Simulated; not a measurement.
# Os2O4, LDA +U: a self-consistent calculation at fixed positions

Program: an electronic-structure code (development build), plane waves with its own PAW datasets. The cell is a known structure type with other elements put in, at an estimated volume. It was generated, and needn't be a real material.

## Input

Lengths are in Å, energies in eV and positions fractional. Keys for the starting density, mixing and convergence are left out.

```yaml
crystal:
  lattice:
    - [4.58894567, 0.0, 0.0]
    - [0.0, 4.58894567, 0.0]
    - [0.0, 0.0, 3.01655113]
  atoms:
    - { symbol: Os, position: [0.0, 0.0, 0.0], spin: 4.0 }
    - { symbol: Os, position: [0.5, 0.5, 0.5], spin: 4.0 }
    - { symbol: O, position: [0.304, 0.304, 0.0] }
    - { symbol: O, position: [0.696, 0.696, 0.0] }
    - { symbol: O, position: [0.804, 0.196, 0.5] }
    - { symbol: O, position: [0.196, 0.804, 0.5] }
kpoints:
  mp_grid: { grid: [4, 4, 6], shift: [0.0, 0.0, 0.5] }
magnetization:
  spin_polarized: true
scf:
  occupations: { method: fermi_dirac, width: 0.0204 }
hamiltonian:
  pseudopotentials: { kind: paw }
  xc: lda
  hubbard:
    projectors: all-electron-ortho-atomic
    sites: [{ species: Os, l: d, u_eff: 1.92 }]
basis:
  ecutwfc: 420
```

## Result

- Free energy: -24450.0553 eV per cell, -4075.0092 eV per atom (its zero depends on the PAW datasets)
- Energy extrapolated to zero smearing: -24450.0542 eV per cell
- Valence electrons: 56
- k-points at the start of the run: 18
- Spin: collinear, with every site's spin moment under 0.01 μB

Electrons near each atom are the smooth valence density's integral over a sphere (radii in Å: Os 1.40, O 0.95). The spheres may overlap, only waves up to 11 Å⁻¹ are summed, and the values aren't ionic charges.

| Atom | Electrons |
|---|---|
| Os 1 | 15.62 |
| Os 2 | 15.62 |
| O 3 | 5.78 |
| O 4 | 5.78 |
| O 5 | 5.78 |
| O 6 | 5.78 |

Long-wave Fourier components of the smooth valence density, as its integral over the cell times exp(-iG·r), in electrons:

| h k l | d, Å | Re | Im |
|---|---|---|---|
| 1 1 0 | 3.245 | 21.3 | 0.00 |
| 1 -1 0 | 3.245 | 21.3 | 0.00 |
| 0 1 1 | 2.521 | 9.60 | 0.00 |
| 0 1 -1 | 2.521 | 9.60 | 0.00 |
| 1 0 1 | 2.521 | 9.60 | 0.00 |
| 1 0 -1 | 2.521 | 9.60 | 0.00 |
| 0 2 0 | 2.295 | 2.09 | 0.00 |
| 2 0 0 | 2.295 | 2.09 | 0.00 |
| 1 1 1 | 2.209 | -11.9 | 0.00 |
| 1 1 -1 | 2.209 | -11.9 | 0.00 |
| 1 -1 1 | 2.209 | 11.9 | 0.00 |
| 1 -1 -1 | 2.209 | 11.9 | 0.00 |
| 1 2 0 | 2.052 | 7.41 | 0.00 |
| 1 -2 0 | 2.052 | -7.41 | 0.00 |

This state isn't known to be the ground state.
